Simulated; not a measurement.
# Sb2Os4, r2SCAN: a self-consistent calculation at fixed positions

Program: an electronic-structure code (development build), plane waves with its own PAW datasets. The cell is a known structure type with other elements put in, at an estimated volume. It was generated, and needn't be a real material.

## Input

Lengths are in Å, energies in eV and positions fractional. Keys for the starting density, mixing and convergence are left out.

```yaml
crystal:
  lattice:
    - [5.13976224, 0.0, 0.0]
    - [0.0, 5.13976224, 0.0]
    - [0.0, 0.0, 3.27344306]
  atoms:
    - { symbol: Sb, position: [0.0, 0.0, 0.0] }
    - { symbol: Sb, position: [0.5, 0.5, 0.5] }
    - { symbol: Os, position: [0.3053, 0.3053, 0.0] }
    - { symbol: Os, position: [0.1947, 0.8053, 0.5] }
    - { symbol: Os, position: [0.6947, 0.6947, 0.0] }
    - { symbol: Os, position: [0.8053, 0.1947, 0.5] }
kpoints:
  mp_grid: { grid: [4, 4, 6], shift: [0.0, 0.0, 0.0] }
magnetization:
  spin_polarized: false
scf:
  occupations: { method: fermi_dirac }
  lower_state_search: "off"
hamiltonian:
  pseudopotentials: { kind: paw }
  xc: r2scan
basis:
  ecutwfc: 500
```

## Result

- Free energy: -58558.5018 eV per cell, -9759.7503 eV per atom (its zero depends on the PAW datasets)
- Energy extrapolated to zero smearing: -58558.4028 eV per cell
- Valence electrons: 94
- k-points at the start of the run: 24
- Spin: not polarised

Electrons near each atom are the smooth valence density's integral over a sphere (radii in Å: Sb 1.40, Os 1.40). The spheres may overlap, only waves up to 11 Å⁻¹ are summed, and the values aren't ionic charges.

| Atom | Electrons |
|---|---|
| Sb 1 | 16.03 |
| Sb 2 | 16.03 |
| Os 3 | 15.97 |
| Os 4 | 15.97 |
| Os 5 | 15.97 |
| Os 6 | 15.97 |

Long-wave Fourier components of the smooth valence density, as its integral over the cell times exp(-iG·r), in electrons:

| h k l | d, Å | Re | Im |
|---|---|---|---|
| 1 1 0 | 3.634 | 25.5 | 0.00 |
| 1 -1 0 | 3.634 | 25.5 | 0.00 |
| 0 1 1 | 2.761 | 5.08 | 0.00 |
| 0 1 -1 | 2.761 | 5.08 | 0.00 |
| 1 0 1 | 2.761 | 5.08 | 0.00 |
| 1 0 -1 | 2.761 | 5.08 | 0.00 |
| 0 2 0 | 2.570 | -8.07 | 0.00 |
| 2 0 0 | 2.570 | -8.07 | 0.00 |
| 1 1 1 | 2.432 | -25.3 | 0.00 |
| 1 1 -1 | 2.432 | -25.3 | 0.00 |
| 1 -1 1 | 2.432 | 25.3 | 0.00 |
| 1 -1 -1 | 2.432 | 25.3 | 0.00 |
| 1 2 0 | 2.299 | 16.0 | 0.00 |
| 1 -2 0 | 2.299 | -16.0 | 0.00 |

This state isn't known to be the ground state.
